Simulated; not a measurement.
# Hf2V4, a composed functional: a self-consistent calculation at fixed positions

Program: an electronic-structure code (development build), plane waves with its own PAW datasets. The cell is a known structure type with other elements put in, at an estimated volume. It was generated, and needn't be a real material.

## Input

Lengths are in Å, energies in eV and positions fractional. Keys for the starting density, mixing and convergence are left out.

```yaml
crystal:
  lattice:
    - [0.0, 3.712013, 3.712013]
    - [3.712013, 0.0, 3.712013]
    - [3.712013, 3.712013, 0.0]
  atoms:
    - { symbol: Hf, position: [0.0, 0.0, 0.0] }
    - { symbol: Hf, position: [0.25, 0.25, 0.25] }
    - { symbol: V, position: [0.625, 0.625, 0.625], spin: 2.0 }
    - { symbol: V, position: [0.125, 0.625, 0.625], spin: 2.0 }
    - { symbol: V, position: [0.625, 0.625, 0.125], spin: 2.0 }
    - { symbol: V, position: [0.625, 0.125, 0.625], spin: 2.0 }
kpoints:
  mp_grid: { grid: [4, 4, 4], shift: [0, 0, 0] }
magnetization:
  spin_polarized: true
scf:
  occupations: { method: fermi_dirac }
hamiltonian:
  pseudopotentials: { kind: paw }
  xc:
    exchange: pbe
    correlation: pbe
    exx: { coeff: 0.283, omega: 0.158 }
basis:
  ecutwfc: 420
```

## Result

- Free energy: -43086.6751 eV per cell, -7181.1125 eV per atom (its zero depends on the PAW datasets)
- Energy extrapolated to zero smearing: -43086.6106 eV per cell
- Valence electrons: 104
- k-points at the start of the run: 8
- Spin: collinear
- Total spin moment of the cell: about 2.3 μB

Electrons near each atom are the smooth valence density's integral over a sphere (radii in Å: Hf 1.40, V 1.40). The spheres may overlap, only waves up to 11 Å⁻¹ are summed, and the values aren't ionic charges. The spin moments are the program's own, from other spheres that don't overlap.

| Atom | Electrons | Spin moment, μB |
|---|---|---|
| Hf 1 | 23.90 | 0.17 |
| Hf 2 | 23.90 | 0.17 |
| V 3 | 12.36 | -1.54 |
| V 4 | 12.36 | -1.54 |
| V 5 | 12.34 | 2.15 |
| V 6 | 12.34 | 2.15 |

Long-wave Fourier components of the smooth valence density, as its integral over the cell times exp(-iG·r), in electrons:

| h k l | d, Å | Re | Im |
|---|---|---|---|
| 0 0 1 | 4.286 | 6.35 | -6.35 |
| 0 1 0 | 4.286 | 6.35 | -6.35 |
| 1 0 0 | 4.286 | 6.42 | -6.42 |
| 1 1 1 | 4.286 | 6.42 | 6.42 |
| 0 1 1 | 3.712 | 0.00 | -0.12 |
| 1 2 1 | 2.625 | 31.5 | 0.00 |
| 2 1 1 | 2.625 | 31.5 | 0.00 |
| 0 1 -1 | 2.625 | 31.2 | 0.00 |
| 1 0 -1 | 2.625 | 31.5 | 0.00 |
| 1 1 2 | 2.625 | 31.5 | 0.00 |
| 1 -1 0 | 2.625 | 31.5 | 0.00 |
| 0 1 2 | 2.238 | 22.5 | 22.5 |
| 0 2 1 | 2.238 | 22.5 | 22.5 |
| 1 0 2 | 2.238 | 22.8 | 22.8 |

This state isn't known to be the ground state.
